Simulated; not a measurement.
# SbNiMn, PBEsol: a self-consistent calculation at fixed positions

Program: an electronic-structure code (development build), plane waves with its own PAW datasets. The cell is a known structure type with other elements put in, then strained and with its atoms displaced. It was generated, and needn't be a real material.

## Input

Lengths are in Å, energies in eV and positions fractional. Keys for the starting density, mixing and convergence are left out.

```yaml
crystal:
  lattice:
    - [-0.012963, 3.078362, 3.070455]
    - [3.094316, -0.01405, 3.071543]
    - [3.088122, 3.073255, -0.007857]
  atoms:
    - { symbol: Sb, position: [0.029012, 0.018258, 0.021371] }
    - { symbol: Ni, position: [0.27827, 0.192246, 0.264284] }
    - { symbol: Mn, position: [0.46449, 0.455556, 0.548455] }
kpoints:
  mp_grid: { grid: [5, 5, 5], shift: [0.0, 0.5, 0.5] }
magnetization:
  spin_polarized: false
scf:
  occupations: { method: fermi_dirac, width: 0.0627 }
  lower_state_search: "off"
hamiltonian:
  pseudopotentials: { kind: paw }
  xc: pbesol
basis:
  ecutwfc: 420
```

## Result

- Free energy: -16079.5463 eV per cell, -5359.8488 eV per atom (its zero depends on the PAW datasets)
- Energy extrapolated to zero smearing: -16079.4834 eV per cell
- Valence electrons: 48
- k-points at the start of the run: 63
- Spin: not polarised

Electrons near each atom are the smooth valence density's integral over a sphere (radii in Å: Sb 1.40, Ni 1.38, Mn 1.40). The spheres may overlap, only waves up to 11 Å⁻¹ are summed, and the values aren't ionic charges.

| Atom | Electrons |
|---|---|
| Sb 1 | 13.14 |
| Ni 2 | 17.75 |
| Mn 3 | 14.19 |

Long-wave Fourier components of the smooth valence density, as its integral over the cell times exp(-iG·r), in electrons:

| h k l | d, Å | Re | Im |
|---|---|---|---|
| 0 1 0 | 3.571 | 4.26 | -18.0 |
| 1 0 0 | 3.569 | -3.80 | -18.8 |
| 0 0 1 | 3.561 | -2.21 | -12.5 |
| 1 1 1 | 3.549 | -3.47 | 8.07 |
| 0 1 1 | 3.098 | 6.04 | -6.25 |
| 1 0 1 | 3.083 | 5.78 | -0.01 |
| 1 1 0 | 3.075 | 4.25 | -0.07 |
| 1 -1 0 | 2.192 | 24.3 | -6.68 |
| 1 0 -1 | 2.185 | 24.6 | 2.82 |
| 0 1 -1 | 2.180 | 23.3 | 9.53 |
| 1 2 1 | 2.180 | 22.7 | 5.38 |
| 1 1 2 | 2.178 | 24.7 | -4.21 |
| 2 1 1 | 2.174 | 23.7 | -1.25 |
| 1 -1 -1 | 1.870 | 2.93 | 7.39 |

This state isn't known to be the ground state.
